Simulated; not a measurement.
# Hf2Au, r2SCAN: a self-consistent calculation at fixed positions

Program: an electronic-structure code (development build), plane waves with its own PAW datasets. The cell matches entry 1510176 of the Crystallography Open Database, at 1.007 times its volume per atom.

## Input

Lengths are in Å, energies in eV and positions fractional. Keys for the starting density, mixing and convergence are left out.

```yaml
crystal:
  lattice:
    - [0.0, 3.238323, 0.0]
    - [3.238323, 0.0, 0.0]
    - [1.619161, 1.619161, -5.816182]
  atoms:
    - { symbol: Hf, position: [0.34, 0.34, 0.32] }
    - { symbol: Hf, position: [0.66, 0.66, 0.68] }
    - { symbol: Au, position: [0.0, 0.0, 0.0] }
kpoints:
  mp_grid: { grid: [6, 6, 3], shift: [0.5, 0.5, 0.0] }
magnetization:
  spin_polarized: false
scf:
  occupations: { method: methfessel_paxton, width: 0.0206 }
  lower_state_search: "off"
hamiltonian:
  pseudopotentials: { kind: paw }
  xc: r2scan
basis:
  ecutwfc: 500
```

## Result

- Free energy: -44630.9999 eV per cell, -14877.0000 eV per atom (its zero depends on the PAW datasets)
- Energy extrapolated to zero smearing: -44630.9999 eV per cell
- Valence electrons: 71
- k-points at the start of the run: 33
- Spin: not polarised

Electrons near each atom are the smooth valence density's integral over a sphere (radii in Å: Hf 1.40, Au 1.40). The spheres may overlap, only waves up to 11 Å⁻¹ are summed, and the values aren't ionic charges.

| Atom | Electrons |
|---|---|
| Hf 1 | 23.93 |
| Hf 2 | 23.93 |
| Au 3 | 18.04 |

Long-wave Fourier components of the smooth valence density, as its integral over the cell times exp(-iG·r), in electrons:

| h k l | d, Å | Re | Im |
|---|---|---|---|
| 0 0 1 | 5.816 | -3.08 | 0.00 |
| 0 1 0 | 3.120 | -6.90 | 0.00 |
| 0 1 1 | 3.120 | -6.90 | 0.00 |
| 1 0 0 | 3.120 | -6.90 | 0.00 |
| 1 0 1 | 3.120 | -6.90 | 0.00 |
| 0 0 2 | 2.908 | -10.1 | 0.00 |
| 0 1 2 | 2.486 | 39.5 | 0.00 |
| 0 1 -1 | 2.486 | 39.5 | 0.00 |
| 1 0 2 | 2.486 | 39.5 | 0.00 |
| 1 0 -1 | 2.486 | 39.5 | 0.00 |
| 1 1 1 | 2.290 | 36.6 | 0.00 |
| 1 -1 0 | 2.290 | 36.6 | 0.00 |
| 1 1 0 | 2.131 | -3.26 | 0.00 |
| 1 1 2 | 2.131 | -3.26 | 0.00 |

This state isn't known to be the ground state.
